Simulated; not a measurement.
# Se2O6Pb2S, PBE: a self-consistent calculation at fixed positions

Program: an electronic-structure code (development build), plane waves with its own PAW datasets. The cell is a crystal's, with a point defect. It was generated, and needn't be a real material.

## Input

Lengths are in Å, energies in eV and positions fractional. Keys for the starting density, mixing and convergence are left out.

```yaml
crystal:
  lattice:
    - [4.621034, 0.054621, -0.042646]
    - [0.066296, 5.776859, 0.039778]
    - [-1.960786, 0.023341, 6.430951]
  atoms:
    - { symbol: Se, position: [0.103258, 0.75301, 0.151979] }
    - { symbol: Se, position: [0.929822, 0.259919, 0.845926] }
    - { symbol: O, position: [0.678407, 0.746589, 0.116184] }
    - { symbol: O, position: [0.29306, 0.243057, 0.860593] }
    - { symbol: Pb, position: [0.650466, 0.242155, 0.288513] }
    - { symbol: Pb, position: [0.369003, 0.757996, 0.701925] }
    - { symbol: O, position: [0.182293, 0.529702, 0.309404] }
    - { symbol: O, position: [0.79382, 0.034927, 0.668975] }
    - { symbol: O, position: [0.767252, 0.488475, 0.66385] }
    - { symbol: O, position: [0.227348, 0.983529, 0.329952] }
    - { symbol: S, position: [0.353408, 0.258369, 0.63185] }
kpoints:
  mp_grid: { grid: [4, 3, 3], shift: [0.5, 0.5, 0.5] }
magnetization:
  spin_polarized: false
scf:
  occupations: { method: fermi_dirac }
  lower_state_search: "off"
hamiltonian:
  pseudopotentials: { kind: paw }
  xc: pbe
basis:
  ecutwfc: 420
```

## Result

- Free energy: -39046.6328 eV per cell, -3549.6939 eV per atom (its zero depends on the PAW datasets)
- Energy extrapolated to zero smearing: -39046.6135 eV per cell
- Valence electrons: 102
- k-points at the start of the run: 18
- Spin: not polarised

Electrons near each atom are the smooth valence density's integral over a sphere (radii in Å: Se 1.40, O 0.95, Pb 1.40, S 1.32). The spheres may overlap, only waves up to 11 Å⁻¹ are summed, and the values aren't ionic charges.

| Atom | Electrons |
|---|---|
| Se 1 | 16.36 |
| Se 2 | 16.63 |
| O 3 | 5.54 |
| O 4 | 5.97 |
| Pb 5 | 11.72 |
| Pb 6 | 11.79 |
| O 7 | 5.80 |
| O 8 | 5.67 |
| O 9 | 5.66 |
| O 10 | 5.64 |
| S 11 | 5.95 |

Long-wave Fourier components of the smooth valence density, as its integral over the cell times exp(-iG·r), in electrons:

| h k l | d, Å | Re | Im |
|---|---|---|---|
| 0 0 1 | 6.412 | 3.93 | 3.69 |
| 0 1 0 | 5.775 | 0.35 | -4.52 |
| 1 0 0 | 4.407 | 8.05 | -4.67 |
| 0 1 1 | 4.322 | 14.1 | 2.57 |
| 1 0 -1 | 4.282 | 17.1 | 2.40 |
| 0 1 -1 | 4.261 | -15.6 | 3.60 |
| 1 1 0 | 3.549 | 14.9 | -2.15 |
| 1 1 -1 | 3.466 | -26.3 | 1.89 |
| 1 -1 0 | 3.459 | -17.6 | -0.40 |
| 1 -1 -1 | 3.413 | 24.3 | -3.38 |
| 1 0 1 | 3.209 | 4.89 | -1.12 |
| 0 0 2 | 3.206 | -32.0 | -5.09 |
| 1 0 -2 | 3.068 | -4.15 | -2.64 |
| 0 2 0 | 2.888 | -29.2 | -0.50 |

This state isn't known to be the ground state.
